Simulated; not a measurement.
# GaBaGeH, r2SCAN: a self-consistent calculation at fixed positions

Program: an electronic-structure code (development build), plane waves with its own PAW datasets. The cell is strained, with displaced atoms. It was generated, and needn't be a real material.

## Input

Lengths are in Å, energies in eV and positions fractional. Keys for the starting density, mixing and convergence are left out.

```yaml
crystal:
  lattice:
    - [2.310086, 3.86549, -0.004864]
    - [-2.277104, 3.846448, 0.024961]
    - [-0.035912, 0.013971, 5.364144]
  atoms:
    - { symbol: Ga, position: [0.684831, 0.657355, 0.554816] }
    - { symbol: Ba, position: [0.004772, 0.976067, 0.0021] }
    - { symbol: Ge, position: [0.338198, 0.336223, 0.459815] }
    - { symbol: H, position: [0.654483, 0.675675, 0.878482] }
kpoints:
  mp_grid: { grid: [5, 5, 4], shift: [0.5, 0.0, 0.5] }
magnetization:
  spin_polarized: false
scf:
  occupations: { method: fermi_dirac }
  lower_state_search: "off"
hamiltonian:
  pseudopotentials: { kind: paw }
  xc: r2scan
basis:
  ecutwfc: 500
```

## Result

- Free energy: -14075.8385 eV per cell, -3518.9596 eV per atom (its zero depends on the PAW datasets)
- Energy extrapolated to zero smearing: -14075.8380 eV per cell
- Valence electrons: 38
- k-points at the start of the run: 50
- Spin: not polarised

Electrons near each atom are the smooth valence density's integral over a sphere (radii in Å: Ga 1.40, Ba 1.40, Ge 1.40, H 0.66). The spheres may overlap, only waves up to 11 Å⁻¹ are summed, and the values aren't ionic charges.

| Atom | Electrons |
|---|---|
| Ga 1 | 12.02 |
| Ba 2 | 7.32 |
| Ge 3 | 12.87 |
| H 4 | 0.68 |

Long-wave Fourier components of the smooth valence density, as its integral over the cell times exp(-iG·r), in electrons:

| h k l | d, Å | Re | Im |
|---|---|---|---|
| 0 0 1 | 5.364 | -15.2 | 1.30 |
| 1 0 0 | 3.957 | -5.43 | 0.49 |
| 0 1 0 | 3.928 | -6.84 | 0.55 |
| 1 1 0 | 3.856 | -6.20 | 1.16 |
| 1 0 -1 | 3.197 | 17.6 | 0.78 |
| 0 1 1 | 3.190 | 8.06 | 1.31 |
| 1 0 1 | 3.171 | 6.52 | 0.24 |
| 0 1 -1 | 3.148 | 18.4 | 2.69 |
| 1 1 1 | 3.139 | 17.9 | -2.15 |
| 1 1 -1 | 3.123 | 7.20 | -0.41 |
| 0 0 2 | 2.682 | 17.0 | -0.44 |
| 1 -1 0 | 2.293 | 17.9 | -1.65 |
| 2 1 0 | 2.251 | 17.6 | -1.71 |
| 1 2 0 | 2.234 | 17.5 | -0.11 |

This state isn't known to be the ground state.
